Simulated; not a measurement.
# Zr4H4Si4, PBE: a self-consistent calculation at fixed positions

Program: an electronic-structure code (development build), plane waves with its own PAW datasets. The cell is a known structure type with other elements put in, at an estimated volume. It was generated, and needn't be a real material.

## Input

Lengths are in Å, energies in eV and positions fractional. Keys for the starting density, mixing and convergence are left out.

```yaml
crystal:
  lattice:
    - [6.14905, 0.0, 0.0]
    - [0.0, 3.744844, 0.0]
    - [0.0, 0.0, 6.490128]
  atoms:
    - { symbol: Zr, position: [0.998, 0.25, 0.671] }
    - { symbol: Zr, position: [0.502, 0.75, 0.171] }
    - { symbol: Zr, position: [0.498, 0.25, 0.829] }
    - { symbol: Zr, position: [0.002, 0.75, 0.329] }
    - { symbol: H, position: [0.205, 0.25, 0.143] }
    - { symbol: H, position: [0.295, 0.75, 0.643] }
    - { symbol: H, position: [0.705, 0.25, 0.357] }
    - { symbol: H, position: [0.795, 0.75, 0.857] }
    - { symbol: Si, position: [0.305, 0.25, 0.413] }
    - { symbol: Si, position: [0.195, 0.75, 0.913] }
    - { symbol: Si, position: [0.805, 0.25, 0.087] }
    - { symbol: Si, position: [0.695, 0.75, 0.587] }
kpoints:
  mp_grid: { grid: [3, 5, 3], shift: [0.5, 0.5, 0.5] }
magnetization:
  spin_polarized: false
scf:
  occupations: { method: fermi_dirac, width: 0.079 }
  lower_state_search: "off"
hamiltonian:
  pseudopotentials: { kind: paw }
  xc: pbe
basis:
  ecutwfc: 420
```

## Result

- Free energy: -19340.2623 eV per cell, -1611.6885 eV per atom (its zero depends on the PAW datasets)
- Energy extrapolated to zero smearing: -19340.1963 eV per cell
- Valence electrons: 68
- k-points at the start of the run: 12
- Spin: not polarised

Electrons near each atom are the smooth valence density's integral over a sphere (radii in Å: Zr 1.40, H 0.66, Si 1.40). The spheres may overlap, only waves up to 11 Å⁻¹ are summed, and the values aren't ionic charges.

| Atom | Electrons |
|---|---|
| Zr 1 | 10.36 |
| Zr 2 | 10.36 |
| Zr 3 | 10.36 |
| Zr 4 | 10.36 |
| H 5 | 0.56 |
| H 6 | 0.56 |
| H 7 | 0.56 |
| H 8 | 0.56 |
| Si 9 | 3.66 |
| Si 10 | 3.66 |
| Si 11 | 3.66 |
| Si 12 | 3.66 |

Long-wave Fourier components of the smooth valence density, as its integral over the cell times exp(-iG·r), in electrons:

| h k l | d, Å | Re | Im |
|---|---|---|---|
| 1 0 1 | 4.464 | -13.1 | 0.00 |
| 1 0 -1 | 4.464 | -13.1 | 0.00 |
| 0 0 2 | 3.245 | -12.2 | 0.00 |
| 0 1 1 | 3.244 | 18.0 | 0.00 |
| 0 1 -1 | 3.244 | -18.0 | 0.00 |
| 2 0 0 | 3.075 | 18.5 | 0.00 |
| 1 0 2 | 2.870 | 1.40 | 0.00 |
| 1 0 -2 | 2.870 | -1.40 | 0.00 |
| 1 1 1 | 2.869 | 1.57 | 0.00 |
| 1 1 -1 | 2.869 | 1.57 | 0.00 |
| 1 -1 1 | 2.869 | -1.57 | 0.00 |
| 1 -1 -1 | 2.869 | -1.57 | 0.00 |
| 2 0 1 | 2.779 | -0.27 | 0.00 |
| 2 0 -1 | 2.779 | 0.27 | 0.00 |

This state isn't known to be the ground state.
